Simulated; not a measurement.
# PtK2Cl6, PBE with spin-orbit coupling: a self-consistent calculation at fixed positions

Program: an electronic-structure code (development build), plane waves with its own PAW datasets. The cell is a known structure type with other elements put in, at an estimated volume. It was generated, and needn't be a real material.

## Input

Lengths are in Å, energies in eV and positions fractional. Keys for the starting density, mixing and convergence are left out.

```yaml
crystal:
  lattice:
    - [0.0, 4.893841, 4.893841]
    - [4.893841, 0.0, 4.893841]
    - [4.893841, 4.893841, 0.0]
  atoms:
    - { symbol: Pt, position: [0.0, 0.0, 0.0] }
    - { symbol: K, position: [0.25, 0.25, 0.25] }
    - { symbol: K, position: [0.75, 0.75, 0.75] }
    - { symbol: Cl, position: [0.765, 0.235, 0.235] }
    - { symbol: Cl, position: [0.235, 0.765, 0.235] }
    - { symbol: Cl, position: [0.235, 0.765, 0.765] }
    - { symbol: Cl, position: [0.765, 0.235, 0.765] }
    - { symbol: Cl, position: [0.235, 0.235, 0.765] }
    - { symbol: Cl, position: [0.765, 0.765, 0.235] }
kpoints:
  mp_grid: { grid: [3, 3, 3], shift: [0.0, 0.0, 0.0] }
magnetization:
  noncollinear: true
  spin_orbit: true
scf:
  occupations: { method: fermi_dirac }
hamiltonian:
  pseudopotentials: { kind: paw_fr }
  xc: pbe
basis:
  ecutwfc: 420
```

## Result

- Free energy: -22121.2484 eV per cell, -2457.9165 eV per atom (its zero depends on the PAW datasets)
- Energy extrapolated to zero smearing: -22121.2484 eV per cell
- Valence electrons: 78
- k-points at the start of the run: 4
- Spin: spinor wavefunctions, with every site's spin moment under 0.01 μB

Electrons near each atom are the smooth valence density's integral over a sphere (radii in Å: Pt 1.40, K 1.40, Cl 1.28). The spheres may overlap, only waves up to 11 Å⁻¹ are summed, and the values aren't ionic charges.

| Atom | Electrons |
|---|---|
| Pt 1 | 17.28 |
| K 2 | 7.79 |
| K 3 | 7.79 |
| Cl 4 | 6.26 |
| Cl 5 | 6.26 |
| Cl 6 | 6.26 |
| Cl 7 | 6.26 |
| Cl 8 | 6.26 |
| Cl 9 | 6.26 |

Long-wave Fourier components of the smooth valence density, as its integral over the cell times exp(-iG·r), in electrons:

| h k l | d, Å | Re | Im |
|---|---|---|---|
| 0 0 1 | 5.651 | 18.5 | 0.00 |
| 0 1 0 | 5.651 | 18.5 | 0.00 |
| 1 0 0 | 5.651 | 18.5 | 0.00 |
| 1 1 1 | 5.651 | 18.5 | 0.00 |
| 0 1 1 | 4.894 | 11.7 | 0.00 |
| 1 0 1 | 4.894 | 11.7 | 0.00 |
| 1 1 0 | 4.894 | 11.7 | 0.00 |
| 0 1 -1 | 3.461 | 15.1 | 0.00 |
| 1 0 -1 | 3.461 | 15.1 | 0.00 |
| 1 1 2 | 3.461 | 15.1 | 0.00 |
| 1 2 1 | 3.461 | 15.1 | 0.00 |
| 1 -1 0 | 3.461 | 15.1 | 0.00 |
| 2 1 1 | 3.461 | 15.1 | 0.00 |
| 1 1 -1 | 2.951 | 9.91 | 0.00 |

This state isn't known to be the ground state.
